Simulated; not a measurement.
# SnMg2Sr2ZnN2, r2SCAN: a self-consistent calculation at fixed positions

Program: an electronic-structure code (development build), plane waves with its own PAW datasets. The cell is a stack of two films. It was generated, and needn't be a real material.

## Input

Lengths are in Å, energies in eV and positions fractional. Keys for the starting density, mixing and convergence are left out.

```yaml
crystal:
  lattice:
    - [4.489941, -0.036467, 0.03319]
    - [2.183004, 7.5922, 0.037266]
    - [0.046642, 0.017095, 6.047486]
  atoms:
    - { symbol: Sn, position: [0.215803, 0.106104, 0.244021] }
    - { symbol: Mg, position: [0.996587, 0.478608, 0.304383] }
    - { symbol: Mg, position: [0.34471, 0.773216, 0.097103] }
    - { symbol: Sr, position: [0.253549, 0.699026, 0.505834] }
    - { symbol: Sr, position: [0.502193, 0.09948, 0.685082] }
    - { symbol: Zn, position: [0.822497, 0.492464, 0.879305] }
    - { symbol: "N", position: [0.952804, 0.206938, 0.951902] }
    - { symbol: "N", position: [0.64348, 0.751901, 0.761402] }
kpoints:
  mp_grid: { grid: [4, 3, 3], shift: [0.5, 0.5, 0.5] }
magnetization:
  spin_polarized: false
scf:
  occupations: { method: fermi_dirac }
  lower_state_search: "off"
hamiltonian:
  pseudopotentials: { kind: paw }
  xc: r2scan
basis:
  ecutwfc: 500
```

## Result

- Free energy: -21093.8490 eV per cell, -2636.7311 eV per atom (its zero depends on the PAW datasets)
- Energy extrapolated to zero smearing: -21093.7754 eV per cell
- Valence electrons: 76
- k-points at the start of the run: 18
- Spin: not polarised

Electrons near each atom are the smooth valence density's integral over a sphere (radii in Å: Sn 1.40, Mg 1.40, Sr 1.40, Zn 1.40, N 1.02). The spheres may overlap, only waves up to 11 Å⁻¹ are summed, and the values aren't ionic charges.

| Atom | Electrons |
|---|---|
| Sn 1 | 12.37 |
| Mg 2 | 8.91 |
| Mg 3 | 8.94 |
| Sr 4 | 8.19 |
| Sr 5 | 8.01 |
| Zn 6 | 11.13 |
| N 7 | 4.57 |
| N 8 | 4.61 |

Long-wave Fourier components of the smooth valence density, as its integral over the cell times exp(-iG·r), in electrons:

| h k l | d, Å | Re | Im |
|---|---|---|---|
| 0 1 0 | 7.610 | -3.48 | 2.87 |
| 0 0 1 | 6.047 | 6.48 | -4.59 |
| 0 1 1 | 4.747 | -4.73 | -5.07 |
| 0 1 -1 | 4.721 | 0.23 | 0.80 |
| 1 0 0 | 4.325 | 4.89 | -9.58 |
| 1 1 0 | 4.287 | -10.8 | -25.7 |
| 0 2 0 | 3.805 | 1.15 | -15.5 |
| 1 0 1 | 3.540 | -18.9 | -2.84 |
| 1 1 1 | 3.524 | -3.46 | -17.2 |
| 1 0 -1 | 3.496 | 23.9 | 17.3 |
| 1 1 -1 | 3.471 | 8.74 | -15.0 |
| 1 -1 0 | 3.389 | -17.8 | -4.50 |
| 1 2 0 | 3.335 | 3.16 | 14.5 |
| 0 2 1 | 3.229 | -2.36 | 2.32 |

This state isn't known to be the ground state.
